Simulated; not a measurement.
# Al2C3Mg, BLYP: a self-consistent calculation at fixed positions

Program: an electronic-structure code (development build), plane waves with its own PAW datasets. The cell is a crystal's, with a point defect. It was generated, and needn't be a real material.

## Input

Lengths are in Å, energies in eV and positions fractional. Keys for the starting density, mixing and convergence are left out.

```yaml
crystal:
  lattice:
    - [3.558441, 0.00579, -0.047794]
    - [-1.774206, 3.084257, 0.053661]
    - [-0.082327, 0.059201, 6.08425]
  atoms:
    - { symbol: Al, position: [0.339685, 0.659637, 0.375928] }
    - { symbol: Al, position: [0.651537, 0.325652, 0.622507] }
    - { symbol: C, position: [0.367439, 0.705811, 0.738517] }
    - { symbol: C, position: [0.662771, 0.328361, 0.263379] }
    - { symbol: Mg, position: [0.015386, 0.006172, 0.002706] }
    - { symbol: C, position: [0.093862, 0.034727, 0.33677] }
kpoints:
  mp_grid: { grid: [6, 6, 3], shift: [0.0, 0.5, 0.0] }
magnetization:
  spin_polarized: false
scf:
  occupations: { method: fermi_dirac }
  lower_state_search: "off"
hamiltonian:
  pseudopotentials: { kind: paw }
  xc: blyp
basis:
  ecutwfc: 420
```

## Result

- Free energy: -3757.4618 eV per cell, -626.2436 eV per atom (its zero depends on the PAW datasets)
- Energy extrapolated to zero smearing: -3757.4469 eV per cell
- Valence electrons: 28
- k-points at the start of the run: 54
- Spin: not polarised

Electrons near each atom are the smooth valence density's integral over a sphere (radii in Å: Al 1.40, C 1.06, Mg 1.40). The spheres may overlap, only waves up to 11 Å⁻¹ are summed, and the values aren't ionic charges.

| Atom | Electrons |
|---|---|
| Al 1 | 3.24 |
| Al 2 | 2.62 |
| C 3 | 3.75 |
| C 4 | 3.78 |
| Mg 5 | 9.10 |
| C 6 | 3.95 |

Long-wave Fourier components of the smooth valence density, as its integral over the cell times exp(-iG·r), in electrons:

| h k l | d, Å | Re | Im |
|---|---|---|---|
| 0 0 1 | 6.082 | 3.62 | -3.06 |
| 1 0 0 | 3.087 | 5.66 | -1.87 |
| 0 1 0 | 3.087 | 7.19 | -0.55 |
| 1 -1 0 | 3.078 | 6.41 | -1.27 |
| 0 0 2 | 3.041 | 1.15 | 1.94 |
| 1 -1 -1 | 2.783 | 10.3 | 2.03 |
| 0 1 1 | 2.774 | 1.94 | -1.56 |
| 1 0 -1 | 2.768 | 4.20 | 2.24 |
| 1 0 1 | 2.738 | 8.35 | -2.14 |
| 0 1 -1 | 2.731 | 10.1 | 1.48 |
| 1 -1 1 | 2.710 | 2.09 | -1.94 |
| 1 -1 -2 | 2.200 | 6.07 | -1.10 |
| 0 1 2 | 2.188 | 7.14 | 0.76 |
| 1 0 -2 | 2.181 | 6.72 | -1.32 |

This state isn't known to be the ground state.
